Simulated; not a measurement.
# Mo2Sb4, PBE: a self-consistent calculation at fixed positions

Program: an electronic-structure code (development build), plane waves with its own PAW datasets. The cell is a known structure type with other elements put in, at an estimated volume. It was generated, and needn't be a real material.

## Input

Lengths are in Å, energies in eV and positions fractional. Keys for the starting density, mixing and convergence are left out.

```yaml
crystal:
  lattice:
    - [6.16848907, 0.0, 0.0]
    - [0.0, 7.03458548, 0.0]
    - [0.0, 0.0, 3.34802317]
  atoms:
    - { symbol: Mo, position: [0.0, 0.0, 0.0], spin: 2, spin_axis: [1.0, 0.0, 0.0] }
    - { symbol: Mo, position: [0.5, 0.5, 0.5], spin: 2, spin_axis: [1.0, 0.0, 0.0] }
    - { symbol: Sb, position: [0.1764, 0.3638, 0.0] }
    - { symbol: Sb, position: [0.8236, 0.6362, 0.0] }
    - { symbol: Sb, position: [0.6764, 0.1362, 0.5] }
    - { symbol: Sb, position: [0.3236, 0.8638, 0.5] }
kpoints:
  mp_grid: { grid: [3, 3, 5], shift: [0.0, 0.5, 0.5] }
magnetization:
  noncollinear: true
  spin_orbit: false
scf:
  occupations: { method: fermi_dirac }
hamiltonian:
  pseudopotentials: { kind: paw }
  xc: pbe
basis:
  ecutwfc: 420
```

## Result

The moments were held by a constraint that the input above leaves out: spin_locking {"lock_directions": true}.

- Free energy: -35848.6915 eV per cell, -5974.7819 eV per atom (its zero depends on the PAW datasets)
- Energy extrapolated to zero smearing: -35848.5841 eV per cell
- Valence electrons: 88
- k-points at the start of the run: 12
- Spin: spinor wavefunctions, with every site's spin moment under 0.01 μB

Electrons near each atom are the smooth valence density's integral over a sphere (radii in Å: Mo 1.40, Sb 1.40). The spheres may overlap, only waves up to 11 Å⁻¹ are summed, and the values aren't ionic charges.

| Atom | Electrons |
|---|---|
| Mo 1 | 12.56 |
| Mo 2 | 12.56 |
| Sb 3 | 13.17 |
| Sb 4 | 13.17 |
| Sb 5 | 13.17 |
| Sb 6 | 13.17 |

Long-wave Fourier components of the smooth valence density, as its integral over the cell times exp(-iG·r), in electrons:

| h k l | d, Å | Re | Im |
|---|---|---|---|
| 1 1 0 | 4.638 | 7.80 | 0.00 |
| 1 -1 0 | 4.638 | 7.80 | 0.00 |
| 0 2 0 | 3.517 | 12.2 | 0.00 |
| 2 0 0 | 3.084 | -6.15 | 0.00 |
| 1 2 0 | 3.055 | 31.9 | 0.00 |
| 1 -2 0 | 3.055 | -31.9 | 0.00 |
| 0 1 1 | 3.023 | -7.83 | 0.00 |
| 0 1 -1 | 3.023 | -7.83 | 0.00 |
| 1 0 1 | 2.942 | 30.7 | 0.00 |
| 1 0 -1 | 2.942 | 30.7 | 0.00 |
| 2 1 0 | 2.825 | -20.2 | 0.00 |
| 2 -1 0 | 2.825 | 20.2 | 0.00 |
| 1 1 1 | 2.715 | -21.8 | 0.00 |
| 1 1 -1 | 2.715 | -21.8 | 0.00 |
